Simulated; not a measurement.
# KY2In9, r2SCAN: a self-consistent calculation at fixed positions

Program: an electronic-structure code (development build), plane waves with its own PAW datasets. The cell is a known structure type with other elements put in, at an estimated volume. It was generated, and needn't be a real material.

## Input

Lengths are in Å, energies in eV and positions fractional. Keys for the starting density, mixing and convergence are left out.

```yaml
crystal:
  lattice:
    - [4.595634, 7.95987, 0.0]
    - [-4.595634, 7.95987, 0.0]
    - [0.0, 0.0, 4.430711]
  atoms:
    - { symbol: K, position: [0.0, 0.0, 0.0] }
    - { symbol: "Y", position: [0.3333, 0.3334, 0.0] }
    - { symbol: "Y", position: [0.6666, 0.6667, 0.0] }
    - { symbol: In, position: [0.20837, 0.20837, 0.5] }
    - { symbol: In, position: [0.79163, 0.41674, 0.5] }
    - { symbol: In, position: [0.58326, 0.20837, 0.5] }
    - { symbol: In, position: [0.79163, 0.79163, 0.5] }
    - { symbol: In, position: [0.20837, 0.58326, 0.5] }
    - { symbol: In, position: [0.41674, 0.79163, 0.5] }
    - { symbol: In, position: [0.0, 0.5, 0.0] }
    - { symbol: In, position: [0.5, 0.5, 0.0] }
    - { symbol: In, position: [0.5, 0.0, 0.0] }
kpoints:
  mp_grid: { grid: [3, 3, 4], shift: [0.0, 0.0, 0.5] }
magnetization:
  spin_polarized: false
scf:
  occupations: { method: fermi_dirac }
  lower_state_search: "off"
hamiltonian:
  pseudopotentials: { kind: paw }
  xc: r2scan
basis:
  ecutwfc: 500
```

## Result

- Free energy: -59765.9524 eV per cell, -4980.4960 eV per atom (its zero depends on the PAW datasets)
- Energy extrapolated to zero smearing: -59765.8116 eV per cell
- Valence electrons: 148
- k-points at the start of the run: 8
- Spin: not polarised

Electrons near each atom are the smooth valence density's integral over a sphere (radii in Å: K 1.40, Y 1.40, In 1.40). The spheres may overlap, only waves up to 11 Å⁻¹ are summed, and the values aren't ionic charges.

| Atom | Electrons |
|---|---|
| K 1 | 7.80 |
| Y 2 | 9.38 |
| Y 3 | 9.38 |
| In 4 | 11.46 |
| In 5 | 11.46 |
| In 6 | 11.46 |
| In 7 | 11.46 |
| In 8 | 11.46 |
| In 9 | 11.46 |
| In 10 | 11.67 |
| In 11 | 11.67 |
| In 12 | 11.67 |

Long-wave Fourier components of the smooth valence density, as its integral over the cell times exp(-iG·r), in electrons:

| h k l | d, Å | Re | Im |
|---|---|---|---|
| 1 0 0 | 7.960 | -21.8 | 0.00 |
| 0 1 0 | 7.960 | -21.8 | 0.00 |
| 1 1 0 | 7.960 | -21.8 | 0.00 |
| 1 -1 0 | 4.596 | 3.82 | 0.01 |
| 1 2 0 | 4.596 | 3.82 | 0.00 |
| 2 1 0 | 4.596 | 3.82 | 0.00 |
| 0 0 1 | 4.431 | -7.71 | 0.00 |
| 2 0 0 | 3.980 | 4.17 | 0.00 |
| 0 2 0 | 3.980 | 4.17 | 0.00 |
| 2 2 0 | 3.980 | 4.16 | 0.00 |
| 1 0 1 | 3.871 | -3.55 | 0.00 |
| 1 0 -1 | 3.871 | -3.55 | 0.00 |
| 0 1 1 | 3.871 | -3.55 | 0.00 |
| 0 1 -1 | 3.871 | -3.55 | 0.00 |

This state isn't known to be the ground state.
